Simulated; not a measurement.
# Se2SmCs, PBE +U: a self-consistent calculation at fixed positions

Program: an electronic-structure code (development build), plane waves with its own PAW datasets. The cell is a known structure type with other elements put in, then strained and with its atoms displaced. It was generated, and needn't be a real material.

## Input

Lengths are in Å, energies in eV and positions fractional. Keys for the starting density, mixing and convergence are left out.

```yaml
crystal:
  lattice:
    - [2.237054, 3.907385, 0.012691]
    - [-2.146281, 3.854977, -0.047585]
    - [0.080754, -2.624557, 8.180388]
  atoms:
    - { symbol: Se, position: [0.221824, 0.298025, 0.74022] }
    - { symbol: Se, position: [0.816364, 0.697493, 0.316683] }
    - { symbol: Sm, position: [0.37344, 0.572086, 0.508211] }
    - { symbol: Cs, position: [0.94362, 0.960695, 0.961431] }
kpoints:
  mp_grid: { grid: [5, 5, 3], shift: [0.0, 0.0, 0.5] }
magnetization:
  spin_polarized: true
scf:
  occupations: { method: fermi_dirac }
hamiltonian:
  pseudopotentials: { kind: paw }
  xc: pbe
  hubbard: { projectors: atomic, sites: [{ species: Sm, l: f, u_eff: 6.2 }] }
basis:
  ecutwfc: 420
```

## Result

- Free energy: -24857.1772 eV per cell, -6214.2943 eV per atom (its zero depends on the PAW datasets)
- Energy extrapolated to zero smearing: -24857.1699 eV per cell
- Valence electrons: 57
- k-points at the start of the run: 38
- Spin: collinear
- Total spin moment of the cell: about 5.0 μB

Electrons near each atom are the smooth valence density's integral over a sphere (radii in Å: Se 1.40, Sm 1.40, Cs 1.40). The spheres may overlap, only waves up to 11 Å⁻¹ are summed, and the values aren't ionic charges. The spin moments are the program's own, from other spheres that don't overlap.

| Atom | Electrons | Spin moment, μB |
|---|---|---|
| Se 1 | 15.12 | -0.06 |
| Se 2 | 15.13 | -0.06 |
| Sm 3 | 13.58 | 5.01 |
| Cs 4 | 6.76 | -0.01 |

Eigenvalues of the Hubbard occupation matrices (spin up; spin down):

- Sm 3 4f: 0.02 0.11 1.00 1.00 1.00 1.00 1.00; 0.00 0.00 0.00 0.00 0.01 0.01 0.01

Long-wave Fourier components of the smooth valence density, as its integral over the cell times exp(-iG·r), in electrons:

| h k l | d, Å | Re | Im |
|---|---|---|---|
| 0 0 1 | 8.166 | -14.1 | 3.85 |
| 0 0 2 | 4.083 | -6.42 | 9.10 |
| 1 1 -1 | 3.838 | 1.02 | -1.96 |
| 1 0 0 | 3.819 | 4.26 | -6.80 |
| 0 1 0 | 3.717 | -12.7 | 5.40 |
| 1 1 0 | 3.689 | -11.5 | 8.45 |
| 1 0 -1 | 3.657 | -13.7 | 6.67 |
| 0 1 -1 | 3.638 | -6.99 | -7.94 |
| 1 1 -2 | 3.292 | 31.7 | 9.53 |
| 1 0 1 | 3.291 | 28.8 | 2.35 |
| 0 1 1 | 3.175 | 33.3 | -6.58 |
| 0 1 -2 | 3.033 | 9.51 | 8.05 |
| 1 1 1 | 3.028 | -1.52 | -1.64 |
| 1 0 -2 | 3.001 | 1.54 | -6.21 |

This state isn't known to be the ground state. An open f shell has many self-consistent states, and a run often ends in a higher one.
